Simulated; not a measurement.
# F6BaZn, r2SCAN: a self-consistent calculation at fixed positions

Program: an electronic-structure code (development build), plane waves with its own PAW datasets. The cell is a known structure type with other elements put in, then strained and with its atoms displaced. It was generated, and needn't be a real material.

## Input

Lengths are in Å, energies in eV and positions fractional. Keys for the starting density, mixing and convergence are left out.

```yaml
crystal:
  lattice:
    - [4.919946, 0.000841, 0.001829]
    - [-0.584263, 4.887114, -0.00159]
    - [-0.583411, -0.661116, 4.841835]
  atoms:
    - { symbol: F, position: [0.205552, 0.258002, 0.861171] }
    - { symbol: F, position: [0.847735, 0.260666, 0.27294] }
    - { symbol: F, position: [0.286019, 0.816144, 0.264274] }
    - { symbol: F, position: [0.75842, 0.721325, 0.147525] }
    - { symbol: F, position: [0.725505, 0.094397, 0.721037] }
    - { symbol: F, position: [0.154271, 0.701074, 0.717348] }
    - { symbol: Ba, position: [0.458546, 0.477195, 0.535555] }
    - { symbol: Zn, position: [0.062721, 0.002546, 0.984899] }
kpoints:
  mp_grid: { grid: [4, 4, 4], shift: [0.5, 0.5, 0.5] }
magnetization:
  spin_polarized: false
scf:
  occupations: { method: cold, width: 0.0996 }
  lower_state_search: "off"
hamiltonian:
  pseudopotentials: { kind: paw }
  xc: r2scan
basis:
  ecutwfc: 500
```

## Result

- Free energy: -14147.7117 eV per cell, -1768.4640 eV per atom (its zero depends on the PAW datasets)
- Energy extrapolated to zero smearing: -14147.7084 eV per cell
- Valence electrons: 64
- k-points at the start of the run: 32
- Spin: not polarised

Electrons near each atom are the smooth valence density's integral over a sphere (radii in Å: F 0.96, Ba 1.40, Zn 1.40). The spheres may overlap, only waves up to 11 Å⁻¹ are summed, and the values aren't ionic charges.

| Atom | Electrons |
|---|---|
| F 1 | 6.87 |
| F 2 | 6.54 |
| F 3 | 6.64 |
| F 4 | 6.52 |
| F 5 | 6.60 |
| F 6 | 6.72 |
| Ba 7 | 7.44 |
| Zn 8 | 12.50 |

Long-wave Fourier components of the smooth valence density, as its integral over the cell times exp(-iG·r), in electrons:

| h k l | d, Å | Re | Im |
|---|---|---|---|
| 0 1 0 | 4.842 | 7.88 | 0.87 |
| 0 0 1 | 4.842 | 7.81 | 2.00 |
| 1 0 0 | 4.841 | 10.2 | -5.15 |
| 0 1 -1 | 3.682 | 5.28 | -1.59 |
| 1 -1 0 | 3.680 | 3.66 | 2.40 |
| 1 0 -1 | 3.679 | 5.28 | -3.84 |
| 1 0 1 | 3.214 | 19.2 | -1.46 |
| 1 1 0 | 3.214 | 15.1 | -1.21 |
| 0 1 1 | 3.213 | 17.2 | 1.47 |
| 1 -1 1 | 2.931 | 10.9 | -1.32 |
| 1 1 -1 | 2.931 | 10.9 | -5.39 |
| 1 -1 -1 | 2.929 | 16.3 | -6.02 |
| 1 1 1 | 2.481 | -16.5 | -7.14 |
| 0 2 0 | 2.421 | -9.83 | -3.80 |

This state isn't known to be the ground state.
